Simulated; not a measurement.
# Re2Ga2B2, a composed functional: a self-consistent calculation at fixed positions

Program: an electronic-structure code (development build), plane waves with its own PAW datasets. The cell is a known structure type with other elements put in, at an estimated volume. It was generated, and needn't be a real material.

## Input

Lengths are in Å, energies in eV and positions fractional. Keys for the starting density, mixing and convergence are left out.

```yaml
crystal:
  lattice:
    - [3.02039, 0.0, 0.0]
    - [0.0, 3.02039, 0.0]
    - [0.0, 0.0, 7.615748]
  atoms:
    - { symbol: Re, position: [0.75, 0.75, 0.73063] }
    - { symbol: Re, position: [0.25, 0.25, 0.26937] }
    - { symbol: Ga, position: [0.25, 0.25, 0.9146] }
    - { symbol: Ga, position: [0.75, 0.75, 0.0854] }
    - { symbol: B, position: [0.75, 0.75, 0.4152] }
    - { symbol: B, position: [0.25, 0.25, 0.5848] }
kpoints:
  mp_grid: { grid: [6, 6, 3], shift: [0.0, 0.0, 0.0] }
magnetization:
  spin_polarized: false
scf:
  occupations: { method: methfessel_paxton, width: 0.2375 }
  lower_state_search: "off"
hamiltonian:
  pseudopotentials: { kind: paw }
  xc: { exchange: r2scan, correlation: pbesol }
basis:
  ecutwfc: 500
```

## Result

- Free energy: -29689.1781 eV per cell, -4948.1964 eV per atom (its zero depends on the PAW datasets)
- Energy extrapolated to zero smearing: -29689.1744 eV per cell
- Valence electrons: 62
- k-points at the start of the run: 20
- Spin: not polarised

Electrons near each atom are the smooth valence density's integral over a sphere (radii in Å: Re 1.40, Ga 1.40, B 1.15). The spheres may overlap, only waves up to 11 Å⁻¹ are summed, and the values aren't ionic charges.

| Atom | Electrons |
|---|---|
| Re 1 | 13.96 |
| Re 2 | 13.96 |
| Ga 3 | 12.95 |
| Ga 4 | 12.95 |
| B 5 | 2.69 |
| B 6 | 2.69 |

Long-wave Fourier components of the smooth valence density, as its integral over the cell times exp(-iG·r), in electrons:

| h k l | d, Å | Re | Im |
|---|---|---|---|
| 0 0 1 | 7.616 | 13.0 | 0.00 |
| 0 0 2 | 3.808 | -8.27 | 0.00 |
| 0 1 1 | 2.808 | -5.03 | 0.00 |
| 0 1 -1 | 2.808 | 5.03 | 0.00 |
| 1 0 1 | 2.808 | -5.03 | 0.00 |
| 1 0 -1 | 2.808 | 5.03 | 0.00 |
| 0 0 3 | 2.539 | 4.17 | 0.00 |
| 0 1 2 | 2.366 | 15.3 | 0.00 |
| 0 1 -2 | 2.366 | -15.3 | 0.00 |
| 1 0 2 | 2.366 | 15.3 | 0.00 |
| 1 0 -2 | 2.366 | -15.3 | 0.00 |
| 1 1 0 | 2.136 | -25.9 | 0.00 |
| 1 -1 0 | 2.136 | 25.9 | 0.00 |
| 1 1 1 | 2.056 | -10.2 | 0.00 |

This state isn't known to be the ground state.
